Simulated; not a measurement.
# Na8K4, r2SCAN: a self-consistent calculation at fixed positions

Program: an electronic-structure code (development build), plane waves with its own PAW datasets. The cell is a slab in vacuum. It was generated, and needn't be a real material.

## Input

Lengths are in Å, energies in eV and positions fractional. Keys for the starting density, mixing and convergence are left out.

```yaml
crystal:
  lattice:
    - [13.044422, 0.0, 0.0]
    - [0.320053, -12.47143, 0.0]
    - [0.0, 0.0, 19.14148996]
  atoms:
    - { symbol: Na, position: [0.528898, 0.250795, 0.55137968] }
    - { symbol: Na, position: [0.965518, 0.740095, 0.44629243] }
    - { symbol: Na, position: [0.799927, 0.256348, 0.45859629] }
    - { symbol: Na, position: [0.221485, 0.763071, 0.53914398] }
    - { symbol: Na, position: [0.291744, 0.263464, 0.44492063] }
    - { symbol: Na, position: [0.437868, 0.71484, 0.44406157] }
    - { symbol: K, position: [0.696723, 0.076459, 0.55314018] }
    - { symbol: K, position: [0.064211, 0.56711, 0.5376291] }
    - { symbol: K, position: [0.715573, 0.428016, 0.5399269] }
    - { symbol: K, position: [0.047459, 0.93915, 0.53767945] }
    - { symbol: Na, position: [0.369827, 0.001942, 0.53883634] }
    - { symbol: Na, position: [0.399625, 0.507172, 0.55593844] }
kpoints:
  mp_grid: { grid: [2, 2, 1], shift: [0.0, 0.5, 0.0] }
magnetization:
  spin_polarized: false
scf:
  occupations: { method: fermi_dirac, width: 0.1282 }
  lower_state_search: "off"
hamiltonian:
  pseudopotentials: { kind: paw }
  xc: r2scan
efield:
  axis: 3
  dipole_correction: true
basis:
  ecutwfc: 500
```

## Result

- Free energy: -18072.4160 eV per cell, -1506.0347 eV per atom (its zero depends on the PAW datasets)
- Energy extrapolated to zero smearing: -18072.1420 eV per cell
- Valence electrons: 108
- k-points at the start of the run: 2
- Spin: not polarised

Electrons near each atom are the smooth valence density's integral over a sphere (radii in Å: Na 1.40, K 1.40). The spheres may overlap, only waves up to 11 Å⁻¹ are summed, and the values aren't ionic charges.

| Atom | Electrons |
|---|---|
| Na 1 | 8.25 |
| Na 2 | 8.23 |
| Na 3 | 8.24 |
| Na 4 | 8.26 |
| Na 5 | 8.14 |
| Na 6 | 8.16 |
| K 7 | 7.82 |
| K 8 | 7.81 |
| K 9 | 7.82 |
| K 10 | 7.81 |
| Na 11 | 8.18 |
| Na 12 | 8.19 |

Long-wave Fourier components of the smooth valence density, as its integral over the cell times exp(-iG·r), in electrons:

| h k l | d, Å | Re | Im |
|---|---|---|---|
| 0 0 1 | 19.142 | -102 | 8.05 |
| 1 0 0 | 13.040 | -7.94 | -9.73 |
| 0 1 0 | 12.471 | -2.83 | -0.96 |
| 1 0 1 | 10.777 | 7.56 | 5.31 |
| 1 0 -1 | 10.777 | 6.64 | 13.2 |
| 0 1 1 | 10.449 | 4.33 | 1.84 |
| 0 1 -1 | 10.449 | 0.74 | -0.20 |
| 0 0 2 | 9.571 | 84.7 | -14.8 |
| 1 1 0 | 9.131 | 22.7 | 17.3 |
| 1 -1 0 | 8.900 | -18.5 | -18.5 |
| 1 1 1 | 8.241 | -26.6 | -10.5 |
| 1 1 -1 | 8.241 | -16.6 | -21.5 |
| 1 -1 1 | 8.070 | 22.3 | 12.9 |
| 1 -1 -1 | 8.070 | 13.5 | 22.7 |

This state isn't known to be the ground state.
